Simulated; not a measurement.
# In5IrCd, a composed functional: a self-consistent calculation at fixed positions

Program: an electronic-structure code (development build), plane waves with its own PAW datasets. The cell is a known structure type with other elements put in, at an estimated volume. It was generated, and needn't be a real material.

## Input

Lengths are in Å, energies in eV and positions fractional. Keys for the starting density, mixing and convergence are left out.

```yaml
crystal:
  lattice:
    - [4.577797, 0.0, 0.0]
    - [0.0, 4.577797, 0.0]
    - [0.0, 0.0, 7.335117]
  atoms:
    - { symbol: In, position: [0.5, 0.5, 0.0] }
    - { symbol: Ir, position: [0.0, 0.0, 0.5] }
    - { symbol: In, position: [0.5, 0.0, 0.29974] }
    - { symbol: In, position: [0.0, 0.5, 0.29974] }
    - { symbol: In, position: [0.5, 0.0, 0.70026] }
    - { symbol: In, position: [0.0, 0.5, 0.70026] }
    - { symbol: Cd, position: [0.0, 0.0, 0.0] }
kpoints:
  mp_grid: { grid: [4, 4, 3], shift: [0.5, 0.5, 0.0] }
magnetization:
  spin_polarized: false
scf:
  occupations: { method: fermi_dirac, width: 0.0403 }
  lower_state_search: "off"
hamiltonian:
  pseudopotentials: { kind: paw }
  xc: { exchange: { rpbe: 0.71, slater: 0.29 }, correlation: vwn5 }
basis:
  ecutwfc: 420
```

## Result

- Free energy: -48205.3377 eV per cell, -6886.4768 eV per atom (its zero depends on the PAW datasets)
- Energy extrapolated to zero smearing: -48205.3264 eV per cell
- Valence electrons: 102
- k-points at the start of the run: 6
- Spin: not polarised

Electrons near each atom are the smooth valence density's integral over a sphere (radii in Å: In 1.40, Ir 1.40, Cd 1.40). The spheres may overlap, only waves up to 11 Å⁻¹ are summed, and the values aren't ionic charges.

| Atom | Electrons |
|---|---|
| In 1 | 11.51 |
| Ir 2 | 16.18 |
| In 3 | 11.58 |
| In 4 | 11.58 |
| In 5 | 11.58 |
| In 6 | 11.58 |
| Cd 7 | 18.77 |

Long-wave Fourier components of the smooth valence density, as its integral over the cell times exp(-iG·r), in electrons:

| h k l | d, Å | Re | Im |
|---|---|---|---|
| 0 0 1 | 7.335 | 0.33 | 0.00 |
| 0 1 0 | 4.578 | 20.1 | 0.00 |
| 1 0 0 | 4.578 | 20.1 | 0.00 |
| 0 1 1 | 3.884 | -6.01 | 0.00 |
| 0 1 -1 | 3.884 | -6.01 | 0.00 |
| 1 0 1 | 3.884 | -6.01 | 0.00 |
| 1 0 -1 | 3.884 | -6.01 | 0.00 |
| 0 0 2 | 3.668 | 7.24 | 0.00 |
| 1 1 0 | 3.237 | 0.71 | 0.00 |
| 1 -1 0 | 3.237 | 0.71 | 0.00 |
| 1 1 1 | 2.961 | 20.1 | 0.00 |
| 1 1 -1 | 2.961 | 20.1 | 0.00 |
| 1 -1 1 | 2.961 | 20.1 | 0.00 |
| 1 -1 -1 | 2.961 | 20.1 | 0.00 |

This state isn't known to be the ground state.
